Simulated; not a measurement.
# H6Al6Sr3, PBE: a self-consistent calculation at fixed positions

Program: an electronic-structure code (development build), plane waves with its own PAW datasets. The cell is a slab in vacuum. It was generated, and needn't be a real material.

## Input

Lengths are in Å, energies in eV and positions fractional. Keys for the starting density, mixing and convergence are left out.

```yaml
crystal:
  lattice:
    - [4.578129, 0.0, 0.0]
    - [2.448454, -3.996508, 0.0]
    - [0.0, 0.0, 28.53222254]
  atoms:
    - { symbol: H, position: [0.265154, 0.361581, 0.3937689] }
    - { symbol: H, position: [0.245072, 0.444253, 0.55251298] }
    - { symbol: H, position: [0.196844, 0.473816, 0.70209121] }
    - { symbol: H, position: [0.646037, 0.715312, 0.36508091] }
    - { symbol: H, position: [0.544491, 0.828499, 0.51621665] }
    - { symbol: H, position: [0.432055, 0.816371, 0.6704423] }
    - { symbol: Al, position: [0.311158, 0.310317, 0.29790879] }
    - { symbol: Al, position: [0.271506, 0.3504, 0.45182018] }
    - { symbol: Al, position: [0.167471, 0.478834, 0.60398964] }
    - { symbol: Al, position: [0.593289, 0.710564, 0.31116625] }
    - { symbol: Al, position: [0.52249, 0.778415, 0.46397898] }
    - { symbol: Al, position: [0.511542, 0.822444, 0.62405894] }
    - { symbol: Sr, position: [0.932265, 0.052007, 0.37725789] }
    - { symbol: Sr, position: [0.897027, 0.086337, 0.53695864] }
    - { symbol: Sr, position: [0.800404, 0.155504, 0.68877834] }
kpoints:
  mp_grid: { grid: [5, 5, 1], shift: [0.0, 0.0, 0.0] }
magnetization:
  spin_polarized: false
scf:
  occupations: { method: fermi_dirac }
  lower_state_search: "off"
hamiltonian:
  pseudopotentials: { kind: paw }
  xc: pbe
efield:
  axis: 3
  dipole_correction: true
basis:
  ecutwfc: 420
```

## Result

- Free energy: -13952.8207 eV per cell, -930.1880 eV per atom (its zero depends on the PAW datasets)
- Energy extrapolated to zero smearing: -13952.7896 eV per cell
- Valence electrons: 54
- k-points at the start of the run: 13
- Spin: not polarised

Electrons near each atom are the smooth valence density's integral over a sphere (radii in Å: H 0.66, Al 1.40, Sr 1.40). The spheres may overlap, only waves up to 11 Å⁻¹ are summed, and the values aren't ionic charges.

| Atom | Electrons |
|---|---|
| H 1 | 0.68 |
| H 2 | 0.74 |
| H 3 | 0.60 |
| H 4 | 0.70 |
| H 5 | 0.73 |
| H 6 | 0.79 |
| Al 7 | 1.92 |
| Al 8 | 2.25 |
| Al 9 | 2.35 |
| Al 10 | 2.31 |
| Al 11 | 2.38 |
| Al 12 | 2.49 |
| Sr 13 | 8.05 |
| Sr 14 | 8.05 |
| Sr 15 | 8.01 |

Long-wave Fourier components of the smooth valence density, as its integral over the cell times exp(-iG·r), in electrons:

| h k l | d, Å | Re | Im |
|---|---|---|---|
| 0 0 1 | 28.532 | -36.7 | 2.20 |
| 0 0 2 | 14.266 | 3.75 | -0.84 |
| 0 0 3 | 9.511 | 12.6 | -2.23 |
| 0 0 4 | 7.133 | -5.07 | 1.19 |
| 0 0 5 | 5.706 | -6.82 | 6.17 |
| 0 0 6 | 4.755 | 6.88 | -13.9 |
| 0 0 7 | 4.076 | 0.46 | 13.6 |
| 1 1 0 | 4.040 | 11.7 | 2.26 |
| 1 1 1 | 4.000 | -9.89 | 2.11 |
| 1 1 -1 | 4.000 | -6.16 | -4.51 |
| 0 1 0 | 3.997 | 10.9 | -7.54 |
| 0 1 1 | 3.958 | -5.11 | 4.85 |
| 0 1 -1 | 3.958 | -11.4 | 4.17 |
| 1 0 0 | 3.904 | 7.08 | 7.45 |

This state isn't known to be the ground state.
